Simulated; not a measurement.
# Bi2K2F11, r2SCAN: a self-consistent calculation at fixed positions

Program: an electronic-structure code (development build), plane waves with its own PAW datasets. The cell is a crystal's, with a point defect. It was generated, and needn't be a real material.

## Input

Lengths are in Å, energies in eV and positions fractional. Keys for the starting density, mixing and convergence are left out.

```yaml
crystal:
  lattice:
    - [5.291617, 0.272246, 0.005218]
    - [0.272246, 5.10395, -0.036656]
    - [0.010012, -0.070336, 10.181491]
  atoms:
    - { symbol: Bi, position: [0.040241, 0.935815, 0.251504] }
    - { symbol: Bi, position: [0.977992, 0.046649, 0.761185] }
    - { symbol: K, position: [0.505808, 0.540815, 0.99947] }
    - { symbol: K, position: [0.492808, 0.512704, 0.497948] }
    - { symbol: F, position: [0.28183, 0.709953, 0.244762] }
    - { symbol: F, position: [0.639693, 0.715397, 0.758494] }
    - { symbol: F, position: [0.72001, 0.269724, 0.230298] }
    - { symbol: F, position: [0.277085, 0.252538, 0.751621] }
    - { symbol: F, position: [0.30393, 0.105696, 0.094699] }
    - { symbol: F, position: [0.688974, 0.856742, 0.105651] }
    - { symbol: F, position: [0.885072, 0.308492, 0.875965] }
    - { symbol: F, position: [0.727535, 0.044876, 0.60499] }
    - { symbol: F, position: [0.870628, 0.72441, 0.378651] }
    - { symbol: F, position: [0.274261, 0.785049, 0.612898] }
    - { symbol: F, position: [0.133361, 0.353083, 0.409602] }
kpoints:
  mp_grid: { grid: [4, 4, 2], shift: [0.5, 0.0, 0.0] }
magnetization:
  spin_polarized: false
scf:
  occupations: { method: cold, width: 0.0277 }
  lower_state_search: "off"
hamiltonian:
  pseudopotentials: { kind: paw }
  xc: r2scan
basis:
  ecutwfc: 500
```

## Result

- Free energy: -36806.7123 eV per cell, -2453.7808 eV per atom (its zero depends on the PAW datasets)
- Energy extrapolated to zero smearing: -36806.7118 eV per cell
- Valence electrons: 125
- k-points at the start of the run: 16
- Spin: not polarised

Electrons near each atom are the smooth valence density's integral over a sphere (radii in Å: Bi 1.40, K 1.40, F 0.96). The spheres may overlap, only waves up to 11 Å⁻¹ are summed, and the values aren't ionic charges.

| Atom | Electrons |
|---|---|
| Bi 1 | 13.62 |
| Bi 2 | 13.15 |
| K 3 | 7.89 |
| K 4 | 8.02 |
| F 5 | 7.03 |
| F 6 | 6.57 |
| F 7 | 6.58 |
| F 8 | 6.72 |
| F 9 | 6.61 |
| F 10 | 6.64 |
| F 11 | 6.86 |
| F 12 | 6.68 |
| F 13 | 6.71 |
| F 14 | 6.64 |
| F 15 | 6.59 |

Long-wave Fourier components of the smooth valence density, as its integral over the cell times exp(-iG·r), in electrons:

| h k l | d, Å | Re | Im |
|---|---|---|---|
| 0 0 1 | 10.181 | -3.21 | -3.00 |
| 1 0 0 | 5.270 | 7.34 | 1.55 |
| 0 0 2 | 5.090 | -24.3 | -5.57 |
| 0 1 0 | 5.083 | 12.9 | 3.81 |
| 1 0 1 | 4.686 | -9.85 | 1.74 |
| 1 0 -1 | 4.674 | -1.00 | 7.62 |
| 0 1 -1 | 4.574 | -6.20 | -8.49 |
| 0 1 1 | 4.522 | 15.0 | -4.57 |
| 1 1 0 | 3.866 | 19.6 | -5.54 |
| 1 0 2 | 3.667 | -26.1 | 19.8 |
| 1 0 -2 | 3.655 | -18.6 | -18.6 |
| 1 1 -1 | 3.624 | -12.6 | -9.41 |
| 0 1 -2 | 3.623 | -30.5 | 19.5 |
| 1 1 1 | 3.604 | 7.35 | -15.0 |

This state isn't known to be the ground state.
